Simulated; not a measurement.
# Zr4Mo, PBE: a self-consistent calculation at fixed positions

Program: an electronic-structure code (development build), plane waves with its own PAW datasets. The cell is a known structure type with other elements put in, then strained and with its atoms displaced. It was generated, and needn't be a real material.

## Input

Lengths are in Å, energies in eV and positions fractional. Keys for the starting density, mixing and convergence are left out.

```yaml
crystal:
  lattice:
    - [0.061791, 0.061708, 4.005193]
    - [3.320846, -3.247731, 2.002664]
    - [3.113931, 3.102608, -1.903011]
  atoms:
    - { symbol: Zr, position: [0.411363, 0.787599, 0.586012] }
    - { symbol: Zr, position: [0.19119, 0.408426, 0.799533] }
    - { symbol: Zr, position: [0.617757, 0.185294, 0.40581] }
    - { symbol: Zr, position: [0.821978, 0.609346, 0.219217] }
    - { symbol: Mo, position: [0.018061, 0.989243, 0.986189] }
kpoints:
  mp_grid: { grid: [5, 4, 4], shift: [0.0, 0.5, 0.5] }
magnetization:
  spin_polarized: false
scf:
  occupations: { method: fermi_dirac, width: 0.0151 }
  lower_state_search: "off"
hamiltonian:
  pseudopotentials: { kind: paw }
  xc: pbe
basis:
  ecutwfc: 420
```

## Result

- Free energy: -21687.3015 eV per cell, -4337.4603 eV per atom (its zero depends on the PAW datasets)
- Energy extrapolated to zero smearing: -21687.2991 eV per cell
- Valence electrons: 62
- k-points at the start of the run: 40
- Spin: not polarised

Electrons near each atom are the smooth valence density's integral over a sphere (radii in Å: Zr 1.40, Mo 1.40). The spheres may overlap, only waves up to 11 Å⁻¹ are summed, and the values aren't ionic charges.

| Atom | Electrons |
|---|---|
| Zr 1 | 10.76 |
| Zr 2 | 10.68 |
| Zr 3 | 10.69 |
| Zr 4 | 10.73 |
| Mo 5 | 13.02 |

Long-wave Fourier components of the smooth valence density, as its integral over the cell times exp(-iG·r), in electrons:

| h k l | d, Å | Re | Im |
|---|---|---|---|
| 0 1 0 | 4.645 | 2.16 | 2.01 |
| 0 0 1 | 4.436 | 0.36 | 0.30 |
| 1 1 0 | 3.447 | 1.36 | 0.73 |
| 1 0 0 | 3.444 | 3.33 | -0.22 |
| 1 0 -1 | 3.350 | 2.52 | -2.48 |
| 1 1 -1 | 3.346 | 1.73 | -0.96 |
| 0 1 1 | 3.214 | 3.02 | -0.39 |
| 0 1 -1 | 3.202 | 1.45 | -0.01 |
| 1 2 0 | 2.379 | 22.9 | -0.51 |
| 1 -1 0 | 2.376 | 0.52 | 0.24 |
| 1 1 1 | 2.353 | 1.76 | 1.23 |
| 1 0 1 | 2.350 | 22.5 | -1.56 |
| 1 -1 -1 | 2.346 | 22.1 | -2.58 |
| 1 2 -1 | 2.343 | 1.44 | -1.01 |

This state isn't known to be the ground state.
